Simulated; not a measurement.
# Hf4Ni6I4, PBE: a self-consistent calculation at fixed positions

Program: an electronic-structure code (development build), plane waves with its own PAW datasets. The cell is a known structure type with other elements put in, then strained and with its atoms displaced. It was generated, and needn't be a real material.

## Input

Lengths are in Å, energies in eV and positions fractional. Keys for the starting density, mixing and convergence are left out.

```yaml
crystal:
  lattice:
    - [5.951515, 4.349342, -0.00674]
    - [5.892664, -4.268671, -0.041102]
    - [-0.070807, -4.334223, -6.263731]
  atoms:
    - { symbol: Hf, position: [0.490022, 0.740409, 0.195372] }
    - { symbol: Hf, position: [0.067762, 0.684751, 0.819901] }
    - { symbol: Hf, position: [0.509256, 0.248387, 0.812189] }
    - { symbol: Hf, position: [0.931158, 0.316899, 0.182471] }
    - { symbol: Ni, position: [0.002577, 0.993612, 0.495975] }
    - { symbol: Ni, position: [0.49874, 0.498456, 0.498335] }
    - { symbol: I, position: [0.516854, 0.219015, 0.298579] }
    - { symbol: I, position: [0.490234, 0.79135, 0.694787] }
    - { symbol: Ni, position: [0.227823, 0.015212, 0.209051] }
    - { symbol: Ni, position: [0.756744, 0.989293, 0.782739] }
    - { symbol: I, position: [0.994359, 0.253231, 0.743433] }
    - { symbol: I, position: [0.99472, 0.753526, 0.254879] }
    - { symbol: Ni, position: [0.773842, 0.723848, 0.505121] }
    - { symbol: Ni, position: [0.23416, 0.263036, 0.502287] }
kpoints:
  mp_grid: { grid: [3, 3, 3], shift: [0.0, 0.0, 0.5] }
magnetization:
  spin_polarized: false
scf:
  occupations: { method: fermi_dirac }
  lower_state_search: "off"
hamiltonian:
  pseudopotentials: { kind: paw }
  xc: pbe
basis:
  ecutwfc: 420
```

## Result

- Free energy: -127964.6048 eV per cell, -9140.3289 eV per atom (its zero depends on the PAW datasets)
- Energy extrapolated to zero smearing: -127964.3421 eV per cell
- Valence electrons: 280
- k-points at the start of the run: 14
- Spin: not polarised

Electrons near each atom are the smooth valence density's integral over a sphere (radii in Å: Hf 1.40, Ni 1.38, I 1.40). The spheres may overlap, only waves up to 11 Å⁻¹ are summed, and the values aren't ionic charges.

| Atom | Electrons |
|---|---|
| Hf 1 | 24.00 |
| Hf 2 | 23.92 |
| Hf 3 | 24.00 |
| Hf 4 | 23.94 |
| Ni 5 | 17.53 |
| Ni 6 | 17.65 |
| I 7 | 14.96 |
| I 8 | 14.96 |
| Ni 9 | 17.62 |
| Ni 10 | 17.67 |
| I 11 | 14.92 |
| I 12 | 14.92 |
| Ni 13 | 17.56 |
| Ni 14 | 17.55 |

Long-wave Fourier components of the smooth valence density, as its integral over the cell times exp(-iG·r), in electrons:

| h k l | d, Å | Re | Im |
|---|---|---|---|
| 0 0 1 | 6.247 | -33.8 | -0.37 |
| 1 0 -1 | 6.137 | 21.5 | 0.71 |
| 1 0 0 | 6.095 | 3.20 | 1.33 |
| 0 1 1 | 6.069 | 5.50 | 0.32 |
| 0 1 0 | 6.043 | 16.0 | -0.30 |
| 1 1 0 | 5.922 | 0.81 | 0.54 |
| 1 -1 -1 | 4.309 | -56.6 | 4.68 |
| 1 1 -1 | 4.303 | 60.0 | 5.59 |
| 1 1 1 | 4.292 | -54.4 | -3.79 |
| 1 0 -2 | 3.593 | 5.56 | -1.67 |
| 0 1 2 | 3.576 | -12.9 | 0.00 |
| 1 0 1 | 3.568 | -10.3 | -1.54 |
| 0 1 -1 | 3.561 | -1.04 | -2.85 |
| 1 -1 -2 | 3.560 | 31.8 | -2.55 |

This state isn't known to be the ground state.
